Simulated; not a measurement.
# Tl2Nb2P2S10, a composed functional: a self-consistent calculation at fixed positions

Program: an electronic-structure code (development build), plane waves with its own PAW datasets. The cell is a known structure type with other elements put in, then strained and with its atoms displaced. It was generated, and needn't be a real material.

## Input

Lengths are in Å, energies in eV and positions fractional. Keys for the starting density, mixing and convergence are left out.

```yaml
crystal:
  lattice:
    - [6.404793, -0.034422, -0.017062]
    - [-0.282215, 7.196263, 0.073775]
    - [-1.239818, -2.524448, 8.727009]
  atoms:
    - { symbol: Tl, position: [0.274501, 0.314967, 0.544199] }
    - { symbol: Tl, position: [0.730995, 0.676625, 0.449394] }
    - { symbol: Nb, position: [0.503992, 0.272466, 0.005717] }
    - { symbol: Nb, position: [0.508249, 0.721403, 0.001043] }
    - { symbol: P, position: [0.719786, 0.110323, 0.270273] }
    - { symbol: P, position: [0.263723, 0.909718, 0.735212] }
    - { symbol: S, position: [0.389214, 0.052763, 0.171758] }
    - { symbol: S, position: [0.610528, 0.930009, 0.824055] }
    - { symbol: S, position: [0.343138, 0.529066, 0.123213] }
    - { symbol: S, position: [0.662067, 0.459527, 0.863753] }
    - { symbol: S, position: [0.85509, 0.301932, 0.167098] }
    - { symbol: S, position: [0.158191, 0.707327, 0.827032] }
    - { symbol: S, position: [0.173254, 0.167431, 0.833792] }
    - { symbol: S, position: [0.838228, 0.820582, 0.153165] }
    - { symbol: S, position: [0.781756, 0.188805, 0.498502] }
    - { symbol: S, position: [0.214504, 0.815145, 0.488822] }
kpoints:
  mp_grid: { grid: [3, 3, 2], shift: [0.5, 0.5, 0.5] }
magnetization:
  spin_polarized: false
scf:
  occupations: { method: fermi_dirac, width: 0.0381 }
  lower_state_search: "off"
hamiltonian:
  pseudopotentials: { kind: paw }
  xc: { exchange: rpw86, correlation: pbe }
basis:
  ecutwfc: 420
```

## Result

- Free energy: -42947.4059 eV per cell, -2684.2129 eV per atom (its zero depends on the PAW datasets)
- Energy extrapolated to zero smearing: -42947.3930 eV per cell
- Valence electrons: 122
- k-points at the start of the run: 9
- Spin: not polarised

Electrons near each atom are the smooth valence density's integral over a sphere (radii in Å: Tl 1.40, Nb 1.40, P 1.39, S 1.32). The spheres may overlap, only waves up to 11 Å⁻¹ are summed, and the values aren't ionic charges.

| Atom | Electrons |
|---|---|
| Tl 1 | 11.10 |
| Tl 2 | 11.10 |
| Nb 3 | 11.50 |
| Nb 4 | 11.53 |
| P 5 | 5.24 |
| P 6 | 5.41 |
| S 7 | 5.41 |
| S 8 | 5.35 |
| S 9 | 5.56 |
| S 10 | 5.44 |
| S 11 | 5.43 |
| S 12 | 5.52 |
| S 13 | 5.58 |
| S 14 | 5.36 |
| S 15 | 5.40 |
| S 16 | 5.25 |

Long-wave Fourier components of the smooth valence density, as its integral over the cell times exp(-iG·r), in electrons:

| h k l | d, Å | Re | Im |
|---|---|---|---|
| 0 0 1 | 8.749 | 12.7 | -0.65 |
| 0 1 0 | 6.930 | -1.39 | -0.30 |
| 1 0 0 | 6.323 | -26.0 | 0.55 |
| 0 1 -1 | 6.322 | 0.70 | -0.03 |
| 1 0 -1 | 5.544 | -36.7 | 0.58 |
| 1 -1 0 | 4.878 | 9.86 | -2.20 |
| 0 1 1 | 4.836 | -1.36 | 1.34 |
| 1 0 1 | 4.788 | -6.22 | 0.85 |
| 1 1 -1 | 4.550 | 5.24 | -0.37 |
| 1 1 0 | 4.488 | -3.37 | -0.92 |
| 1 -1 1 | 4.396 | -2.30 | 1.12 |
| 0 0 2 | 4.375 | 23.4 | 0.13 |
| 0 1 -2 | 4.251 | -4.38 | -0.54 |
| 1 -1 -1 | 4.138 | -8.66 | -0.01 |

This state isn't known to be the ground state.
